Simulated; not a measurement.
# Na2O2Sm, r2SCAN: a self-consistent calculation at fixed positions

Program: an electronic-structure code (development build), plane waves with its own PAW datasets. The cell is a known structure type with other elements put in, then strained and with its atoms displaced. It was generated, and needn't be a real material.

## Input

Lengths are in Å, energies in eV and positions fractional. Keys for the starting density, mixing and convergence are left out.

```yaml
crystal:
  lattice:
    - [0.020367, 3.311028, 0.079041]
    - [4.925432, 0.02994, 0.070804]
    - [2.398868, 1.548994, -4.968435]
  atoms:
    - { symbol: Na, position: [0.370163, 0.311646, 0.321541] }
    - { symbol: Na, position: [0.534097, 0.729542, 0.635442] }
    - { symbol: O, position: [0.398089, 0.837174, 0.287705] }
    - { symbol: O, position: [0.549946, 0.048683, 0.776804] }
    - { symbol: Sm, position: [0.972125, 0.950313, 0.014532] }
kpoints:
  mp_grid: { grid: [6, 4, 4], shift: [0.5, 0.0, 0.0] }
magnetization:
  spin_polarized: false
scf:
  occupations: { method: fermi_dirac }
  lower_state_search: standard
hamiltonian:
  pseudopotentials: { kind: paw }
  xc: r2scan
basis:
  ecutwfc: 500
```

## Result

- Free energy: -12370.8418 eV per cell, -2474.1684 eV per atom (its zero depends on the PAW datasets)
- Energy extrapolated to zero smearing: -12370.7709 eV per cell
- Valence electrons: 46
- k-points at the start of the run: 48
- Spin: not polarised

Electrons near each atom are the smooth valence density's integral over a sphere (radii in Å: Na 1.40, O 0.95, Sm 1.40). The spheres may overlap, only waves up to 11 Å⁻¹ are summed, and the values aren't ionic charges.

| Atom | Electrons |
|---|---|
| Na 1 | 8.34 |
| Na 2 | 8.75 |
| O 3 | 5.77 |
| O 4 | 5.82 |
| Sm 5 | 14.35 |

Long-wave Fourier components of the smooth valence density, as its integral over the cell times exp(-iG·r), in electrons:

| h k l | d, Å | Re | Im |
|---|---|---|---|
| 0 0 1 | 5.037 | 3.53 | -2.23 |
| 0 1 0 | 4.474 | 15.2 | 7.12 |
| 0 1 1 | 4.375 | 7.44 | 3.41 |
| 1 0 0 | 3.188 | -10.7 | -3.29 |
| 1 0 1 | 3.099 | 5.85 | 1.30 |
| 0 1 -1 | 2.812 | 14.5 | -3.06 |
| 1 1 1 | 2.760 | 11.6 | 4.31 |
| 0 1 2 | 2.738 | 13.2 | 3.14 |
| 1 -1 0 | 2.732 | 7.63 | 4.30 |
| 0 0 2 | 2.519 | -4.78 | 0.55 |
| 1 1 0 | 2.480 | 0.27 | 1.10 |
| 0 2 1 | 2.462 | 23.4 | 5.97 |
| 1 -1 -1 | 2.425 | 8.06 | 0.41 |
| 1 0 -1 | 2.415 | 20.8 | 4.94 |

This state isn't known to be the ground state.
